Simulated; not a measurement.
# K3CrF6, PBE +U: a self-consistent calculation at fixed positions

Program: an electronic-structure code (development build), plane waves with its own PAW datasets. The cell is a known structure type with other elements put in, then strained and with its atoms displaced. It was generated, and needn't be a real material.

## Input

Lengths are in Å, energies in eV and positions fractional. Keys for the starting density, mixing and convergence are left out.

```yaml
crystal:
  lattice:
    - [-0.075356, 4.465808, 4.289993]
    - [4.271518, -0.053744, 4.268382]
    - [4.17935, 4.352028, 0.038424]
  atoms:
    - { symbol: K, position: [0.479016, 0.501431, 0.51911] }
    - { symbol: Cr, position: [0.97169, 0.005547, 0.034786] }
    - { symbol: F, position: [0.783059, 0.200142, 0.248194] }
    - { symbol: F, position: [0.184382, 0.789112, 0.221525] }
    - { symbol: F, position: [0.236125, 0.795255, 0.76704] }
    - { symbol: F, position: [0.775976, 0.176286, 0.808317] }
    - { symbol: F, position: [0.188782, 0.210811, 0.815748] }
    - { symbol: F, position: [0.783906, 0.796997, 0.239802] }
    - { symbol: K, position: [0.20605, 0.31284, 0.205721] }
    - { symbol: K, position: [0.73174, 0.768041, 0.744251] }
kpoints:
  mp_grid: { grid: [4, 4, 4], shift: [0.5, 0.0, 0.0] }
magnetization:
  spin_polarized: true
scf:
  occupations: { method: fermi_dirac, width: 0.1134 }
hamiltonian:
  pseudopotentials: { kind: paw }
  xc: pbe
  hubbard:
    projectors: all-electron-ortho-atomic
    sites: [{ species: Cr, l: d, u_eff: 4.54 }]
basis:
  ecutwfc: 420
```

## Result

- Free energy: -12848.5109 eV per cell, -1284.8511 eV per atom (its zero depends on the PAW datasets)
- Energy extrapolated to zero smearing: -12848.5109 eV per cell
- Valence electrons: 83
- k-points at the start of the run: 32
- Spin: collinear
- Total spin moment of the cell: about 3.0 μB

Electrons near each atom are the smooth valence density's integral over a sphere (radii in Å: K 1.40, Cr 1.40, F 0.96). The spheres may overlap, only waves up to 11 Å⁻¹ are summed, and the values aren't ionic charges. The spin moments are the program's own, from other spheres that don't overlap.

| Atom | Electrons | Spin moment, μB |
|---|---|---|
| K 1 | 7.96 | 0.00 |
| Cr 2 | 15.86 | 2.14 |
| F 3 | 6.81 | 0.02 |
| F 4 | 6.79 | 0.01 |
| F 5 | 6.72 | -0.01 |
| F 6 | 6.75 | 0.01 |
| F 7 | 6.79 | 0.02 |
| F 8 | 6.85 | 0.03 |
| K 9 | 7.80 | 0.00 |
| K 10 | 7.80 | 0.00 |

Eigenvalues of the Hubbard occupation matrices (spin up; spin down):

- Cr 2 3d: 0.24 0.27 0.98 0.98 0.98; 0.09 0.10 0.10 0.20 0.23

Long-wave Fourier components of the smooth valence density, as its integral over the cell times exp(-iG·r), in electrons:

| h k l | d, Å | Re | Im |
|---|---|---|---|
| 1 0 0 | 5.064 | 15.0 | 1.95 |
| 0 1 0 | 5.032 | 14.6 | 0.63 |
| 1 1 1 | 4.950 | 13.3 | -1.28 |
| 0 0 1 | 4.892 | 13.2 | -2.20 |
| 1 0 1 | 4.433 | 20.2 | -7.68 |
| 0 1 1 | 4.261 | 17.4 | -4.25 |
| 1 1 0 | 4.260 | 18.6 | 4.80 |
| 1 -1 0 | 3.133 | 15.6 | 9.08 |
| 2 1 1 | 3.093 | 16.8 | 0.56 |
| 0 1 -1 | 3.050 | 15.7 | -4.32 |
| 1 2 1 | 3.019 | 16.2 | 2.13 |
| 1 1 2 | 3.014 | 13.7 | -2.83 |
| 1 0 -1 | 3.006 | 14.3 | 5.31 |
| 2 0 1 | 2.692 | 0.13 | -2.42 |

This state isn't known to be the ground state.
